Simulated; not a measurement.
# O2Ba4Ni4Bi4, PBEsol: a self-consistent calculation at fixed positions

Program: an electronic-structure code (development build), plane waves with its own PAW datasets. The cell is a known structure type with other elements put in, at an estimated volume. It was generated, and needn't be a real material.

## Input

Lengths are in Å, energies in eV and positions fractional. Keys for the starting density, mixing and convergence are left out.

```yaml
crystal:
  lattice:
    - [2.36340234, 4.09353221, 0.0]
    - [-2.36340234, 4.09353221, 0.0]
    - [0.0, 0.0, 19.778178]
  atoms:
    - { symbol: O, position: [0.3333, 0.3334, 0.75] }
    - { symbol: O, position: [0.6666, 0.6667, 0.25] }
    - { symbol: Ba, position: [0.0, 0.0, 0.0] }
    - { symbol: Ba, position: [0.0, 0.0, 0.5] }
    - { symbol: Ni, position: [0.3333, 0.3334, 0.6499] }
    - { symbol: Ni, position: [0.6666, 0.6667, 0.1499] }
    - { symbol: Ni, position: [0.3333, 0.3334, 0.8501] }
    - { symbol: Ni, position: [0.6667, 0.6667, 0.3501] }
    - { symbol: Bi, position: [0.3333, 0.3334, 0.3883] }
    - { symbol: Bi, position: [0.6666, 0.6667, 0.8883] }
    - { symbol: Bi, position: [0.3333, 0.3334, 0.1117] }
    - { symbol: Bi, position: [0.6667, 0.6667, 0.6117] }
    - { symbol: Ba, position: [0.0, 0.0, 0.25] }
    - { symbol: Ba, position: [0.0, 0.0, 0.75] }
kpoints:
  mp_grid: { grid: [5, 5, 1], shift: [0.0, 0.0, 0.0] }
magnetization:
  spin_polarized: false
scf:
  occupations: { method: fermi_dirac }
  lower_state_search: "off"
hamiltonian:
  pseudopotentials: { kind: paw }
  xc: pbesol
basis:
  ecutwfc: 420
```

## Result

- Free energy: -96765.2656 eV per cell, -6911.8047 eV per atom (its zero depends on the PAW datasets)
- Energy extrapolated to zero smearing: -96765.0629 eV per cell
- Valence electrons: 184
- k-points at the start of the run: 13
- Spin: not polarised

Electrons near each atom are the smooth valence density's integral over a sphere (radii in Å: O 0.95, Ba 1.40, Ni 1.38, Bi 1.40). The spheres may overlap, only waves up to 11 Å⁻¹ are summed, and the values aren't ionic charges.

| Atom | Electrons |
|---|---|
| O 1 | 5.55 |
| O 2 | 5.55 |
| Ba 3 | 7.35 |
| Ba 4 | 7.35 |
| Ni 5 | 17.40 |
| Ni 6 | 17.40 |
| Ni 7 | 17.40 |
| Ni 8 | 17.40 |
| Bi 9 | 12.89 |
| Bi 10 | 12.89 |
| Bi 11 | 12.89 |
| Bi 12 | 12.89 |
| Ba 13 | 7.37 |
| Ba 14 | 7.37 |

Long-wave Fourier components of the smooth valence density, as its integral over the cell times exp(-iG·r), in electrons:

| h k l | d, Å | Re | Im |
|---|---|---|---|
| 0 0 2 | 9.889 | -24.0 | 0.00 |
| 0 0 4 | 4.944 | -59.4 | 0.00 |
| 0 1 0 | 4.093 | -35.2 | 0.02 |
| 1 0 0 | 4.093 | -35.2 | -0.01 |
| 1 1 0 | 4.093 | -35.2 | 0.01 |
| 0 1 1 | 4.009 | 28.7 | -0.01 |
| 0 1 -1 | 4.009 | -28.7 | 0.01 |
| 1 0 1 | 4.009 | 28.7 | 0.00 |
| 1 0 -1 | 4.009 | -28.7 | -0.01 |
| 1 1 1 | 4.009 | -28.7 | 0.00 |
| 1 1 -1 | 4.009 | 28.7 | -0.01 |
| 0 1 2 | 3.782 | 10.8 | 0.00 |
| 0 1 -2 | 3.782 | 10.8 | 0.00 |
| 1 0 2 | 3.782 | 10.7 | 0.00 |

This state isn't known to be the ground state.
